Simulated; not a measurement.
# Ca4F4, a composed functional: a self-consistent calculation at fixed positions

Program: an electronic-structure code (development build), plane waves with its own PAW datasets. The cell is a known structure type with other elements put in, at an estimated volume. It was generated, and needn't be a real material.

## Input

Lengths are in Å, energies in eV and positions fractional. Keys for the starting density, mixing and convergence are left out.

```yaml
crystal:
  lattice:
    - [5.858876, 0.0, 0.0]
    - [0.0, 5.447727, 0.0]
    - [0.0, 0.0, 3.466735]
  atoms:
    - { symbol: Ca, position: [0.189, 0.002, 0.25] }
    - { symbol: Ca, position: [0.811, 0.998, 0.75] }
    - { symbol: Ca, position: [0.689, 0.498, 0.75] }
    - { symbol: Ca, position: [0.311, 0.502, 0.25] }
    - { symbol: F, position: [0.572, 0.231, 0.25] }
    - { symbol: F, position: [0.428, 0.769, 0.75] }
    - { symbol: F, position: [0.072, 0.269, 0.75] }
    - { symbol: F, position: [0.928, 0.731, 0.25] }
kpoints:
  mp_grid: { grid: [2, 2, 4], shift: [0, 0, 0] }
magnetization:
  spin_polarized: false
scf:
  occupations: { method: methfessel_paxton, width: 0.0307 }
hamiltonian:
  pseudopotentials: { kind: paw }
  xc: { exchange: pbesol, correlation: pbesol, exx: { coeff: 0.132 } }
basis:
  ecutwfc: 420
```

## Result

The hybrid ran on the mesh above. Its free energy and density were then corrected to a 3×4×5 mesh, by adding the change that a PBEsol run showed between the two meshes.

- Free energy: -10400.1642 eV per cell, -1300.0205 eV per atom (its zero depends on the PAW datasets)
- Valence electrons: 68
- k-points at the start of the run: 12
- Spin: not polarised

Electrons near each atom are the smooth valence density's integral over a sphere (radii in Å: Ca 1.40, F 0.96). The spheres may overlap, only waves up to 11 Å⁻¹ are summed, and the values aren't ionic charges.

| Atom | Electrons |
|---|---|
| Ca 1 | 8.87 |
| Ca 2 | 8.87 |
| Ca 3 | 8.87 |
| Ca 4 | 8.87 |
| F 5 | 6.75 |
| F 6 | 6.75 |
| F 7 | 6.75 |
| F 8 | 6.75 |

Long-wave Fourier components of the smooth valence density, as its integral over the cell times exp(-iG·r), in electrons:

| h k l | d, Å | Re | Im |
|---|---|---|---|
| 1 1 0 | 3.990 | 7.89 | 0.00 |
| 1 -1 0 | 3.990 | 7.89 | 0.00 |
| 1 0 1 | 2.984 | -11.2 | 0.00 |
| 1 0 -1 | 2.984 | 11.2 | 0.00 |
| 2 0 0 | 2.929 | -2.48 | 0.00 |
| 0 2 0 | 2.724 | 0.71 | 0.00 |
| 1 1 1 | 2.617 | 17.7 | 0.00 |
| 1 1 -1 | 2.617 | -17.7 | 0.00 |
| 1 -1 1 | 2.617 | -17.7 | 0.00 |
| 1 -1 -1 | 2.617 | 17.7 | 0.00 |
| 2 1 0 | 2.580 | -15.6 | 0.00 |
| 2 -1 0 | 2.580 | 15.6 | 0.00 |
| 1 2 0 | 2.470 | 1.61 | 0.00 |
| 1 -2 0 | 2.470 | -1.61 | 0.00 |

This state isn't known to be the ground state.
